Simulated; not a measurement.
# TmRu2Ge2, r2SCAN: a self-consistent calculation at fixed positions

Program: an electronic-structure code (development build), plane waves with its own PAW datasets. The cell matches entry 1538033 of the Crystallography Open Database, at 0.975 times its volume per atom.

## Input

Lengths are in Å, energies in eV and positions fractional. Keys for the starting density, mixing and convergence are left out.

```yaml
crystal:
  lattice:
    - [-2.0829861, 2.0829861, 4.85650043]
    - [2.0829861, -2.0829861, 4.85650043]
    - [2.0829861, 2.0829861, -4.85650043]
  atoms:
    - { symbol: Tm, position: [0.0, 0.0, 0.0] }
    - { symbol: Ru, position: [0.75, 0.25, 0.5] }
    - { symbol: Ru, position: [0.25, 0.75, 0.5] }
    - { symbol: Ge, position: [0.375, 0.375, 0.0] }
    - { symbol: Ge, position: [0.625, 0.625, 0.0] }
kpoints:
  mp_grid: { grid: [5, 5, 6], shift: [0.0, 0.0, 0.0] }
magnetization:
  spin_polarized: false
scf:
  occupations: { method: tetrahedron }
  lower_state_search: standard
hamiltonian:
  pseudopotentials: { kind: paw }
  xc: r2scan
basis:
  ecutwfc: 500
```

## Result

- Free energy: -33312.0275 eV per cell, -6662.4055 eV per atom (its zero depends on the PAW datasets)
- Valence electrons: 83
- k-points at the start of the run: 48
- Spin: not polarised

Electrons near each atom are the smooth valence density's integral over a sphere (radii in Å: Tm 1.40, Ru 1.40, Ge 1.40). The spheres may overlap, only waves up to 11 Å⁻¹ are summed, and the values aren't ionic charges.

| Atom | Electrons |
|---|---|
| Tm 1 | 20.89 |
| Ru 2 | 15.50 |
| Ru 3 | 15.50 |
| Ge 4 | 13.69 |
| Ge 5 | 13.69 |

Long-wave Fourier components of the smooth valence density, as its integral over the cell times exp(-iG·r), in electrons:

| h k l | d, Å | Re | Im |
|---|---|---|---|
| 1 1 -1 | 4.856 | -6.89 | 0.00 |
| 0 1 0 | 3.829 | 2.32 | 0.00 |
| 0 1 -1 | 3.829 | 2.32 | 0.00 |
| 1 0 0 | 3.829 | 2.32 | 0.00 |
| 1 0 -1 | 3.829 | 2.32 | 0.00 |
| 0 0 1 | 2.946 | 15.7 | 0.00 |
| 1 -1 0 | 2.946 | 15.7 | 0.00 |
| 1 2 -2 | 2.556 | 26.7 | 0.00 |
| 1 2 -1 | 2.556 | 26.7 | 0.00 |
| 2 1 -2 | 2.556 | 26.7 | 0.00 |
| 2 1 -1 | 2.556 | 26.7 | 0.00 |
| 0 2 -1 | 2.519 | 30.2 | 0.00 |
| 1 1 0 | 2.519 | 30.2 | 0.00 |
| 1 1 -2 | 2.519 | 30.2 | 0.00 |

This state isn't known to be the ground state.
